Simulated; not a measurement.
# HgPd3, a composed functional: a self-consistent calculation at fixed positions

Program: an electronic-structure code (development build), plane waves with its own PAW datasets. The cell is a known structure type with other elements put in, then strained and with its atoms displaced. It was generated, and needn't be a real material.

## Input

Lengths are in Å, energies in eV and positions fractional. Keys for the starting density, mixing and convergence are left out.

```yaml
crystal:
  lattice:
    - [3.939123, -0.000422, -0.09987]
    - [-0.000422, 3.876478, 0.009633]
    - [-0.09987, 0.009633, 3.799011]
  atoms:
    - { symbol: Hg, position: [0.953675, 0.033655, 0.972118] }
    - { symbol: Pd, position: [0.990587, 0.526539, 0.491994] }
    - { symbol: Pd, position: [0.503042, 0.984885, 0.530197] }
    - { symbol: Pd, position: [0.441651, 0.5256, 0.968852] }
kpoints:
  mp_grid: { grid: [5, 5, 5], shift: [0.0, 0.5, 0.0] }
magnetization:
  spin_polarized: false
scf:
  occupations: { method: fermi_dirac, width: 0.1055 }
  lower_state_search: "off"
hamiltonian:
  pseudopotentials: { kind: paw }
  xc: { exchange: r2scan, correlation: pbe }
basis:
  ecutwfc: 500
```

## Result

- Free energy: -34781.6804 eV per cell, -8695.4201 eV per atom (its zero depends on the PAW datasets)
- Energy extrapolated to zero smearing: -34781.6325 eV per cell
- Valence electrons: 74
- k-points at the start of the run: 63
- Spin: not polarised

Electrons near each atom are the smooth valence density's integral over a sphere (radii in Å: Hg 1.40, Pd 1.40). The spheres may overlap, only waves up to 11 Å⁻¹ are summed, and the values aren't ionic charges.

| Atom | Electrons |
|---|---|
| Hg 1 | 19.00 |
| Pd 2 | 17.59 |
| Pd 3 | 17.67 |
| Pd 4 | 17.61 |

Long-wave Fourier components of the smooth valence density, as its integral over the cell times exp(-iG·r), in electrons:

| h k l | d, Å | Re | Im |
|---|---|---|---|
| 1 0 0 | 3.935 | 1.38 | 0.42 |
| 0 1 0 | 3.876 | 1.07 | 2.67 |
| 0 0 1 | 3.795 | 0.83 | 7.10 |
| 1 0 -1 | 2.805 | 0.65 | 1.26 |
| 1 -1 0 | 2.762 | -1.87 | 9.89 |
| 1 1 0 | 2.761 | 0.53 | 3.51 |
| 0 1 1 | 2.719 | 0.67 | -1.01 |
| 0 1 -1 | 2.705 | 0.69 | -5.88 |
| 1 0 1 | 2.664 | 0.92 | -3.94 |
| 1 -1 -1 | 2.276 | 34.8 | 8.13 |
| 1 1 -1 | 2.268 | 35.3 | 0.14 |
| 1 1 1 | 2.199 | 33.4 | 4.11 |
| 1 -1 1 | 2.192 | 29.5 | 10.9 |
| 2 0 0 | 1.968 | 26.2 | 9.58 |

This state isn't known to be the ground state.
